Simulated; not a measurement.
# O4SeLi2, revPBE: a self-consistent calculation at fixed positions

Program: an electronic-structure code (development build), plane waves with its own PAW datasets. The cell is a crystal's, with a point defect. It was generated, and needn't be a real material.

## Input

Lengths are in Å, energies in eV and positions fractional. Keys for the starting density, mixing and convergence are left out.

```yaml
crystal:
  lattice:
    - [-2.705657, 2.784107, 3.512056]
    - [2.783387, -2.611369, 3.437994]
    - [2.715321, 2.621032, -3.377401]
  atoms:
    - { symbol: O, position: [0.365026, 0.369377, 0.417692] }
    - { symbol: O, position: [0.650386, 0.062147, 0.988008] }
    - { symbol: O, position: [0.946441, 0.951936, 0.598962] }
    - { symbol: O, position: [0.044936, 0.654051, 0.998365] }
    - { symbol: Se, position: [0.985212, 0.993434, 0.987617] }
    - { symbol: Li, position: [0.750969, 0.251697, 0.505414] }
    - { symbol: Li, position: [0.259036, 0.742028, 0.506191] }
kpoints:
  mp_grid: { grid: [4, 4, 5], shift: [0.0, 0.5, 0.0] }
magnetization:
  spin_polarized: false
scf:
  occupations: { method: gaussian, width: 0.0145 }
  lower_state_search: "off"
hamiltonian:
  pseudopotentials: { kind: paw }
  xc: revpbe
basis:
  ecutwfc: 420
```

## Result

- Free energy: -8156.9679 eV per cell, -1165.2811 eV per atom (its zero depends on the PAW datasets)
- Energy extrapolated to zero smearing: -8156.9679 eV per cell
- Valence electrons: 46
- k-points at the start of the run: 40
- Spin: not polarised

Electrons near each atom are the smooth valence density's integral over a sphere (radii in Å: O 0.95, Se 1.40, Li 1.40). The spheres may overlap, only waves up to 11 Å⁻¹ are summed, and the values aren't ionic charges.

| Atom | Electrons |
|---|---|
| O 1 | 5.46 |
| O 2 | 5.57 |
| O 3 | 5.60 |
| O 4 | 5.57 |
| Se 5 | 15.84 |
| Li 6 | 2.97 |
| Li 7 | 3.05 |

Long-wave Fourier components of the smooth valence density, as its integral over the cell times exp(-iG·r), in electrons:

| h k l | d, Å | Re | Im |
|---|---|---|---|
| 1 0 0 | 4.369 | 15.8 | 1.73 |
| 0 1 0 | 4.357 | 15.7 | 0.53 |
| 1 0 -1 | 4.264 | 16.8 | 0.57 |
| 0 1 -1 | 4.163 | 16.0 | -1.07 |
| 0 0 1 | 3.858 | 9.44 | 1.94 |
| 1 -1 0 | 3.847 | 9.82 | 0.61 |
| 1 1 -1 | 3.471 | 1.81 | 0.86 |
| 1 -1 -1 | 2.749 | -0.11 | -1.06 |
| 1 -1 1 | 2.700 | -0.48 | 0.38 |
| 1 1 0 | 2.648 | 13.8 | 15.6 |
| 2 0 -1 | 2.603 | 12.2 | -12.5 |
| 0 2 -1 | 2.552 | 11.0 | -13.6 |
| 1 1 -2 | 2.517 | 13.2 | 13.6 |
| 0 1 1 | 2.344 | 7.69 | 7.71 |

This state isn't known to be the ground state.
